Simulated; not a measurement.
# Pb6Ce2, r2SCAN: a self-consistent calculation at fixed positions

Program: an electronic-structure code (development build), plane waves with its own PAW datasets. The cell is strained, with displaced atoms. It was generated, and needn't be a real material.

## Input

Lengths are in Å, energies in eV and positions fractional. Keys for the starting density, mixing and convergence are left out.

```yaml
crystal:
  lattice:
    - [9.963527, 0.000128, 0.000391]
    - [6.4e-05, 4.981851, 6.4e-05]
    - [0.000196, 6.4e-05, 4.98171]
  atoms:
    - { symbol: Pb, position: [0.026776, 0.469306, 0.556289] }
    - { symbol: Pb, position: [0.475631, 0.49661, 0.410582] }
    - { symbol: Pb, position: [0.253119, 0.910005, 0.490743] }
    - { symbol: Pb, position: [0.729268, 0.988749, 0.473333] }
    - { symbol: Pb, position: [0.264394, 0.552368, 0.101569] }
    - { symbol: Pb, position: [0.744254, 0.501826, 0.024602] }
    - { symbol: Ce, position: [0.005735, 0.020648, 0.968937] }
    - { symbol: Ce, position: [0.480896, 0.986617, 0.065777] }
kpoints:
  mp_grid: { grid: [2, 4, 4], shift: [0.0, 0.0, 0.0] }
magnetization:
  spin_polarized: false
scf:
  occupations: { method: fermi_dirac, width: 0.057 }
  lower_state_search: standard
hamiltonian:
  pseudopotentials: { kind: paw }
  xc: r2scan
basis:
  ecutwfc: 500
```

## Result

- Free energy: -84704.2960 eV per cell, -10588.0370 eV per atom (its zero depends on the PAW datasets)
- Energy extrapolated to zero smearing: -84704.2241 eV per cell
- Valence electrons: 108
- k-points at the start of the run: 20
- Spin: not polarised

Electrons near each atom are the smooth valence density's integral over a sphere (radii in Å: Pb 1.40, Ce 1.40). The spheres may overlap, only waves up to 11 Å⁻¹ are summed, and the values aren't ionic charges.

| Atom | Electrons |
|---|---|
| Pb 1 | 12.07 |
| Pb 2 | 12.28 |
| Pb 3 | 12.23 |
| Pb 4 | 12.02 |
| Pb 5 | 12.34 |
| Pb 6 | 12.01 |
| Ce 7 | 9.25 |
| Ce 8 | 9.39 |

Long-wave Fourier components of the smooth valence density, as its integral over the cell times exp(-iG·r), in electrons:

| h k l | d, Å | Re | Im |
|---|---|---|---|
| 1 0 0 | 9.963 | -3.59 | -5.93 |
| 0 1 0 | 4.982 | -6.56 | 7.53 |
| 2 0 0 | 4.982 | -6.30 | -0.15 |
| 0 0 1 | 4.982 | -6.17 | -14.3 |
| 1 1 0 | 4.456 | 7.54 | -0.85 |
| 1 0 1 | 4.456 | -3.92 | 18.3 |
| 1 -1 0 | 4.456 | -7.70 | 6.85 |
| 1 0 -1 | 4.456 | 3.97 | -10.3 |
| 2 0 1 | 3.523 | 0.83 | 9.37 |
| 2 1 0 | 3.523 | -5.44 | -11.8 |
| 0 1 1 | 3.523 | -2.25 | 3.38 |
| 2 -1 0 | 3.523 | -3.03 | 8.50 |
| 0 1 -1 | 3.523 | -8.04 | -6.22 |
| 2 0 -1 | 3.522 | -6.27 | -1.74 |

This state isn't known to be the ground state.
